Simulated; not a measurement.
# La4Se6, HSE06: a self-consistent calculation at fixed positions

Program: an electronic-structure code (development build), plane waves with its own PAW datasets. The cell is a known structure type with other elements put in, then strained and with its atoms displaced. It was generated, and needn't be a real material.

## Input

Lengths are in Å, energies in eV and positions fractional. Keys for the starting density, mixing and convergence are left out.

```yaml
crystal:
  lattice:
    - [7.422869, 0.003068, 0.002566]
    - [-3.708777, 6.411296, -0.003973]
    - [-3.708244, 2.133283, 6.6538]
  atoms:
    - { symbol: La, position: [0.347018, 0.656643, 0.047009] }
    - { symbol: La, position: [0.148841, 0.853191, 0.442387] }
    - { symbol: La, position: [0.656632, 0.360478, 0.951087] }
    - { symbol: La, position: [0.858041, 0.15608, 0.549707] }
    - { symbol: Se, position: [0.544316, 0.730548, 0.754871] }
    - { symbol: Se, position: [0.239943, 0.058906, 0.73602] }
    - { symbol: Se, position: [0.941682, 0.447038, 0.752388] }
    - { symbol: Se, position: [0.448046, 0.255841, 0.244198] }
    - { symbol: Se, position: [0.744854, 0.939719, 0.252414] }
    - { symbol: Se, position: [0.049023, 0.548762, 0.246453] }
kpoints:
  mp_grid: { grid: [2, 2, 2], shift: [0, 0, 0] }
magnetization:
  spin_polarized: false
scf:
  occupations: { method: fermi_dirac }
hamiltonian:
  pseudopotentials: { kind: paw }
  xc: hse06
basis:
  ecutwfc: 420
```

## Result

The hybrid ran on the mesh above. Its free energy and density were then corrected to a 3×3×3 mesh, by adding the change that a PBE run showed between the two meshes.

- Free energy: -57862.6921 eV per cell, -5786.2692 eV per atom (its zero depends on the PAW datasets)
- Valence electrons: 140
- k-points at the start of the run: 8
- Spin: not polarised

Electrons near each atom are the smooth valence density's integral over a sphere (radii in Å: La 1.40, Se 1.40). The spheres may overlap, only waves up to 11 Å⁻¹ are summed, and the values aren't ionic charges.

| Atom | Electrons |
|---|---|
| La 1 | 8.13 |
| La 2 | 8.11 |
| La 3 | 8.16 |
| La 4 | 8.13 |
| Se 5 | 15.19 |
| Se 6 | 15.18 |
| Se 7 | 15.18 |
| Se 8 | 15.17 |
| Se 9 | 15.18 |
| Se 10 | 15.21 |

Long-wave Fourier components of the smooth valence density, as its integral over the cell times exp(-iG·r), in electrons:

| h k l | d, Å | Re | Im |
|---|---|---|---|
| 0 0 1 | 6.656 | 0.23 | -0.33 |
| 1 0 0 | 6.118 | 0.88 | 0.07 |
| 1 -1 -1 | 6.112 | -1.21 | -1.31 |
| 0 1 0 | 6.107 | -3.15 | -0.12 |
| 1 -1 0 | 5.404 | -16.3 | -0.43 |
| 1 0 -1 | 5.404 | -20.1 | 0.38 |
| 0 1 1 | 5.394 | -20.1 | -0.55 |
| 1 0 1 | 3.943 | -9.54 | 1.70 |
| 0 1 -1 | 3.941 | -12.2 | 2.35 |
| 1 -1 -2 | 3.939 | -8.20 | 0.74 |
| 2 -1 -1 | 3.711 | -15.9 | -1.06 |
| 1 1 0 | 3.706 | -12.4 | -2.92 |
| 1 -2 -1 | 3.703 | -14.6 | 1.73 |
| 1 -1 1 | 3.393 | -1.06 | 2.05 |

This state isn't known to be the ground state.
